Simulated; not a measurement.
# F10NaZr2Ag, r2SCAN: a self-consistent calculation at fixed positions

Program: an electronic-structure code (development build), plane waves with its own PAW datasets. The cell is a crystal's, with a point defect. It was generated, and needn't be a real material.

## Input

Lengths are in Å, energies in eV and positions fractional. Keys for the starting density, mixing and convergence are left out.

```yaml
crystal:
  lattice:
    - [7.860656, -0.106357, -0.072555]
    - [-0.738582, 5.593404, 0.052263]
    - [-2.18079, -1.787515, 5.16465]
  atoms:
    - { symbol: F, position: [0.34161, 0.716202, 0.592175] }
    - { symbol: F, position: [0.654368, 0.265342, 0.388603] }
    - { symbol: F, position: [0.012901, 0.338767, 0.345451] }
    - { symbol: F, position: [0.985842, 0.648359, 0.646406] }
    - { symbol: Na, position: [0.003279, 0.010456, 0.003002] }
    - { symbol: F, position: [0.495549, 0.489828, 0.989908] }
    - { symbol: F, position: [0.321224, 0.223366, 0.527458] }
    - { symbol: F, position: [0.690072, 0.791446, 0.487319] }
    - { symbol: Zr, position: [0.233343, 0.507561, 0.739698] }
    - { symbol: Zr, position: [0.766804, 0.488309, 0.265491] }
    - { symbol: F, position: [0.884754, 0.730357, 0.152134] }
    - { symbol: F, position: [0.706247, 0.195891, 0.94263] }
    - { symbol: F, position: [0.286438, 0.792832, 0.037972] }
    - { symbol: Ag, position: [0.494056, 0.996985, 0.495631] }
kpoints:
  mp_grid: { grid: [3, 4, 4], shift: [0.5, 0.5, 0.5] }
magnetization:
  spin_polarized: false
scf:
  occupations: { method: fermi_dirac }
  lower_state_search: "off"
hamiltonian:
  pseudopotentials: { kind: paw }
  xc: r2scan
basis:
  ecutwfc: 500
```

## Result

- Free energy: -25596.2729 eV per cell, -1828.3052 eV per atom (its zero depends on the PAW datasets)
- Energy extrapolated to zero smearing: -25596.2696 eV per cell
- Valence electrons: 122
- k-points at the start of the run: 24
- Spin: not polarised

Electrons near each atom are the smooth valence density's integral over a sphere (radii in Å: F 0.96, Na 1.40, Zr 1.40, Ag 1.40). The spheres may overlap, only waves up to 11 Å⁻¹ are summed, and the values aren't ionic charges.

| Atom | Electrons |
|---|---|
| F 1 | 6.77 |
| F 2 | 6.83 |
| F 3 | 6.79 |
| F 4 | 6.80 |
| Na 5 | 8.20 |
| F 6 | 6.79 |
| F 7 | 6.77 |
| F 8 | 6.76 |
| Zr 9 | 10.38 |
| Zr 10 | 10.55 |
| F 11 | 6.79 |
| F 12 | 6.76 |
| F 13 | 6.78 |
| Ag 14 | 18.23 |

Long-wave Fourier components of the smooth valence density, as its integral over the cell times exp(-iG·r), in electrons:

| h k l | d, Å | Re | Im |
|---|---|---|---|
| 1 0 0 | 7.034 | -11.8 | 3.81 |
| 1 0 -1 | 5.404 | -3.83 | 7.12 |
| 0 1 0 | 5.279 | -3.38 | 5.46 |
| 0 0 1 | 5.159 | -18.3 | -5.16 |
| 1 -1 0 | 4.882 | -19.4 | -4.71 |
| 0 1 -1 | 4.492 | -0.01 | 3.14 |
| 1 1 -1 | 4.070 | 62.4 | -1.25 |
| 1 1 0 | 3.773 | -4.63 | 5.35 |
| 2 0 -1 | 3.744 | -4.93 | 3.03 |
| 1 -1 1 | 3.554 | 5.60 | -4.65 |
| 1 -1 -1 | 3.538 | 31.3 | -1.03 |
| 2 0 0 | 3.517 | 3.06 | 7.17 |
| 1 0 1 | 3.506 | 37.2 | -1.95 |
| 2 -1 0 | 3.362 | 31.5 | -0.61 |

This state isn't known to be the ground state.
